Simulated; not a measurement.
# Ba2Y2Ag2Se6, r2SCAN: a self-consistent calculation at fixed positions

Program: an electronic-structure code (development build), plane waves with its own PAW datasets. The cell is a known structure type with other elements put in, then strained and with its atoms displaced. It was generated, and needn't be a real material.

## Input

Lengths are in Å, energies in eV and positions fractional. Keys for the starting density, mixing and convergence are left out.

```yaml
crystal:
  lattice:
    - [4.176103, 0.051973, 0.024397]
    - [2.001827, -7.035168, -0.077198]
    - [-0.061769, -0.136429, -10.397995]
  atoms:
    - { symbol: Ba, position: [0.755651, 0.491135, 0.734531] }
    - { symbol: Ba, position: [0.265095, 0.495562, 0.279319] }
    - { symbol: "Y", position: [0.965581, 0.002276, 0.990174] }
    - { symbol: "Y", position: [0.993723, 0.014239, 0.527953] }
    - { symbol: Ag, position: [0.448615, 0.11487, 0.727046] }
    - { symbol: Ag, position: [0.566128, 0.926593, 0.240648] }
    - { symbol: Se, position: [0.330183, 0.255048, 0.952007] }
    - { symbol: Se, position: [0.657396, 0.718388, 0.435738] }
    - { symbol: Se, position: [0.609558, 0.722827, 0.039355] }
    - { symbol: Se, position: [0.357286, 0.283333, 0.550327] }
    - { symbol: Se, position: [0.056821, 0.847994, 0.747798] }
    - { symbol: Se, position: [0.926709, 0.134431, 0.245054] }
kpoints:
  mp_grid: { grid: [5, 3, 2], shift: [0.5, 0.5, 0.0] }
magnetization:
  spin_polarized: false
scf:
  occupations: { method: gaussian, width: 0.0871 }
  lower_state_search: "off"
hamiltonian:
  pseudopotentials: { kind: paw }
  xc: r2scan
basis:
  ecutwfc: 500
```

## Result

- Free energy: -67744.0936 eV per cell, -5645.3411 eV per atom (its zero depends on the PAW datasets)
- Energy extrapolated to zero smearing: -67744.0936 eV per cell
- Valence electrons: 176
- k-points at the start of the run: 16
- Spin: not polarised

Electrons near each atom are the smooth valence density's integral over a sphere (radii in Å: Ba 1.40, Y 1.40, Ag 1.40, Se 1.40). The spheres may overlap, only waves up to 11 Å⁻¹ are summed, and the values aren't ionic charges.

| Atom | Electrons |
|---|---|
| Ba 1 | 7.37 |
| Ba 2 | 7.37 |
| Y 3 | 8.84 |
| Y 4 | 8.88 |
| Ag 5 | 18.48 |
| Ag 6 | 18.32 |
| Se 7 | 15.19 |
| Se 8 | 15.20 |
| Se 9 | 15.13 |
| Se 10 | 15.54 |
| Se 11 | 15.27 |
| Se 12 | 15.27 |

Long-wave Fourier components of the smooth valence density, as its integral over the cell times exp(-iG·r), in electrons:

| h k l | d, Å | Re | Im |
|---|---|---|---|
| 0 0 1 | 10.395 | -2.72 | 1.78 |
| 0 1 0 | 7.058 | 40.9 | -4.43 |
| 0 1 1 | 5.910 | 18.1 | 1.44 |
| 0 1 -1 | 5.771 | -9.95 | 3.85 |
| 0 0 2 | 5.197 | -11.9 | -5.38 |
| 0 1 2 | 4.237 | -28.7 | -6.59 |
| 0 1 -2 | 4.135 | -17.2 | 8.46 |
| 1 0 0 | 4.030 | -22.3 | 1.96 |
| 1 1 0 | 3.977 | -26.7 | 4.77 |
| 1 0 -1 | 3.781 | -23.0 | -3.48 |
| 1 0 1 | 3.735 | 23.0 | 2.86 |
| 1 1 -1 | 3.719 | 20.0 | -6.02 |
| 1 1 1 | 3.710 | -18.8 | -4.74 |
| 0 2 0 | 3.529 | -19.8 | -6.91 |

This state isn't known to be the ground state.
